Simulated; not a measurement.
# Hg9Sr9O18, a composed functional: a self-consistent calculation at fixed positions

Program: an electronic-structure code (development build), plane waves with its own PAW datasets. The cell is a slab in vacuum. It was generated, and needn't be a real material.

## Input

Lengths are in Å, energies in eV and positions fractional. Keys for the starting density, mixing and convergence are left out.

```yaml
crystal:
  lattice:
    - [3.961002, 0.0, 0.0]
    - [0.468625, -18.843894, 0.0]
    - [0.0, 0.0, 25.96170321]
  atoms:
    - { symbol: Hg, position: [0.970219, 0.676209, 0.41015699] }
    - { symbol: Hg, position: [0.47043, 0.684026, 0.53981351] }
    - { symbol: Hg, position: [0.96642, 0.693753, 0.66993789] }
    - { symbol: Hg, position: [0.906126, 0.335238, 0.32840086] }
    - { symbol: Hg, position: [0.403883, 0.345736, 0.45874422] }
    - { symbol: Hg, position: [0.904725, 0.353714, 0.59052018] }
    - { symbol: Hg, position: [0.416822, 0.004658, 0.36197255] }
    - { symbol: Hg, position: [0.897964, 0.014731, 0.49352162] }
    - { symbol: Hg, position: [0.402044, 0.023745, 0.62074825] }
    - { symbol: Sr, position: [0.959031, 0.174978, 0.41090363] }
    - { symbol: Sr, position: [0.465999, 0.182952, 0.5416058] }
    - { symbol: Sr, position: [0.972876, 0.193962, 0.67053063] }
    - { symbol: Sr, position: [0.902527, 0.836192, 0.3281124] }
    - { symbol: Sr, position: [0.41338, 0.845445, 0.45803275] }
    - { symbol: Sr, position: [0.907275, 0.855719, 0.58919926] }
    - { symbol: Sr, position: [0.417295, 0.505796, 0.36320024] }
    - { symbol: Sr, position: [0.898883, 0.513909, 0.49173548] }
    - { symbol: Sr, position: [0.394263, 0.522989, 0.62157932] }
    - { symbol: O, position: [0.401047, 0.107819, 0.36168937] }
    - { symbol: O, position: [0.908776, 0.115427, 0.49178033] }
    - { symbol: O, position: [0.407799, 0.128123, 0.62244556] }
    - { symbol: O, position: [0.966102, 0.778553, 0.41137589] }
    - { symbol: O, position: [0.466969, 0.787777, 0.54190393] }
    - { symbol: O, position: [0.964325, 0.798509, 0.67259467] }
    - { symbol: O, position: [0.916261, 0.436862, 0.32740533] }
    - { symbol: O, position: [0.402219, 0.448199, 0.45868353] }
    - { symbol: O, position: [0.905551, 0.457666, 0.58880615] }
    - { symbol: O, position: [0.404961, 0.901191, 0.36284407] }
    - { symbol: O, position: [0.892316, 0.909381, 0.49211891] }
    - { symbol: O, position: [0.409899, 0.920616, 0.62319308] }
    - { symbol: O, position: [0.917724, 0.232876, 0.32811152] }
    - { symbol: O, position: [0.401999, 0.242586, 0.45863604] }
    - { symbol: O, position: [0.908206, 0.250632, 0.5879188] }
    - { symbol: O, position: [0.973592, 0.570014, 0.40934527] }
    - { symbol: O, position: [0.468423, 0.582712, 0.54113354] }
    - { symbol: O, position: [0.961722, 0.592323, 0.66967318] }
kpoints:
  mp_grid: { grid: [5, 1, 1], shift: [0.5, 0.0, 0.0] }
magnetization:
  spin_polarized: false
scf:
  occupations: { method: gaussian, width: 0.0665 }
  lower_state_search: "off"
hamiltonian:
  pseudopotentials: { kind: paw }
  xc: { exchange: r2scan, correlation: pbe }
efield:
  axis: 3
  dipole_correction: true
  amplitude: 0.071
basis:
  ecutwfc: 500
```

## Result

- Free energy: -166666.8755 eV per cell, -4629.6354 eV per atom (its zero depends on the PAW datasets)
- Energy extrapolated to zero smearing: -166666.8457 eV per cell
- Valence electrons: 378
- k-points at the start of the run: 3
- Spin: not polarised

Electrons near each atom are the smooth valence density's integral over a sphere (radii in Å: Hg 1.40, Sr 1.40, O 0.95). The spheres may overlap, only waves up to 11 Å⁻¹ are summed, and the values aren't ionic charges.

| Atom | Electrons |
|---|---|
| Hg 1 | 18.85 |
| Hg 2 | 18.93 |
| Hg 3 | 18.89 |
| Hg 4 | 18.95 |
| Hg 5 | 18.92 |
| Hg 6 | 18.88 |
| Hg 7 | 18.89 |
| Hg 8 | 18.91 |
| Hg 9 | 18.87 |
| Sr 10 | 8.08 |
| Sr 11 | 8.10 |
| Sr 12 | 8.01 |
| Sr 13 | 8.03 |
| Sr 14 | 8.08 |
| Sr 15 | 8.06 |
| Sr 16 | 8.01 |
| Sr 17 | 8.08 |
| Sr 18 | 8.07 |
| O 19 | 5.60 |
| O 20 | 5.73 |
| O 21 | 5.71 |
| O 22 | 5.71 |
| O 23 | 5.69 |
| O 24 | 5.54 |
| O 25 | 5.69 |
| O 26 | 5.72 |
| O 27 | 5.69 |
| O 28 | 5.71 |
| O 29 | 5.68 |
| O 30 | 5.64 |
| O 31 | 5.57 |
| O 32 | 5.70 |
| O 33 | 5.71 |
| O 34 | 5.68 |
| O 35 | 5.73 |
| O 36 | 5.66 |

Long-wave Fourier components of the smooth valence density, as its integral over the cell times exp(-iG·r), in electrons:

| h k l | d, Å | Re | Im |
|---|---|---|---|
| 0 0 1 | 25.962 | -290 | -5.24 |
| 0 1 0 | 18.844 | 2.35 | -0.04 |
| 0 1 1 | 15.250 | -23.7 | -0.16 |
| 0 1 -1 | 15.250 | 18.4 | 0.13 |
| 0 0 2 | 12.981 | 97.3 | 3.27 |
| 0 1 2 | 10.690 | 15.2 | 0.21 |
| 0 1 -2 | 10.690 | -13.2 | 0.24 |
| 0 2 0 | 9.422 | -5.87 | 1.96 |
| 0 2 1 | 8.857 | 29.2 | -8.89 |
| 0 2 -1 | 8.857 | -29.8 | 8.91 |
| 0 0 3 | 8.654 | 51.9 | 4.35 |
| 0 1 3 | 7.864 | 18.8 | 0.39 |
| 0 1 -3 | 7.864 | -9.76 | -1.51 |
| 0 2 2 | 7.625 | -13.5 | 3.47 |

This state isn't known to be the ground state.
